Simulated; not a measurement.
# NaN4, PBE: a self-consistent calculation at fixed positions

Program: an electronic-structure code (development build), plane waves with its own PAW datasets. The system is an isolated atom, molecule or cluster in a periodic box.

## Input

Lengths are in Å, energies in eV and positions fractional. Keys for the starting density, mixing and convergence are left out.

```yaml
crystal:
  lattice:
    - [9.701249, 0.0, 0.0]
    - [0.0, 9.701249, 0.0]
    - [0.0, 0.0, 9.701249]
  atoms:
    - { symbol: Na, position: [0.5, 0.5, 0.5] }
    - { symbol: "N", position: [0.613692505, 0.613692505, 0.613692505] }
    - { symbol: "N", position: [0.613692505, 0.386307495, 0.386307495] }
    - { symbol: "N", position: [0.386307495, 0.613692505, 0.386307495] }
    - { symbol: "N", position: [0.386307495, 0.386307495, 0.613692505] }
kpoints:
  mp_grid: { grid: [1, 1, 1], shift: [0.0, 0.0, 0.0] }
magnetization:
  spin_polarized: false
scf:
  occupations: { method: fermi_dirac }
  lower_state_search: "off"
hamiltonian:
  pseudopotentials: { kind: paw }
  xc: pbe
total_charge: 1
basis:
  ecutwfc: 420
```

## Result

- Free energy: -2986.0335 eV per cell, -597.2067 eV per atom (its zero depends on the PAW datasets)
- Energy extrapolated to zero smearing: -2985.7600 eV per cell
- Valence electrons: 28
- k-points at the start of the run: 1
- Spin: not polarised

Electrons near each atom are the smooth valence density's integral over a sphere (radii in Å: Na 1.40, N 1.02). The spheres may overlap, only waves up to 11 Å⁻¹ are summed, and the values aren't ionic charges.

| Atom | Electrons |
|---|---|
| Na 1 | 9.62 |
| N 2 | 4.00 |
| N 3 | 4.00 |
| N 4 | 4.00 |
| N 5 | 4.00 |

Long-wave Fourier components of the smooth valence density, as its integral over the cell times exp(-iG·r), in electrons:

| h k l | d, Å | Re | Im |
|---|---|---|---|
| 0 0 1 | 9.701 | -22.4 | 0.00 |
| 0 1 0 | 9.701 | -22.4 | 0.00 |
| 1 0 0 | 9.701 | -22.4 | 0.00 |
| 0 1 1 | 6.860 | 18.3 | 0.00 |
| 0 1 -1 | 6.860 | 18.3 | 0.00 |
| 1 0 1 | 6.860 | 18.3 | 0.00 |
| 1 0 -1 | 6.860 | 18.3 | 0.00 |
| 1 1 0 | 6.860 | 18.3 | 0.00 |
| 1 -1 0 | 6.860 | 18.3 | 0.00 |
| 1 1 1 | 5.601 | -15.3 | -4.65 |
| 1 1 -1 | 5.601 | -15.3 | 4.65 |
| 1 -1 1 | 5.601 | -15.3 | 4.65 |
| 1 -1 -1 | 5.601 | -15.3 | -4.65 |
| 0 0 2 | 4.851 | 10.2 | 0.00 |

This state isn't known to be the ground state.
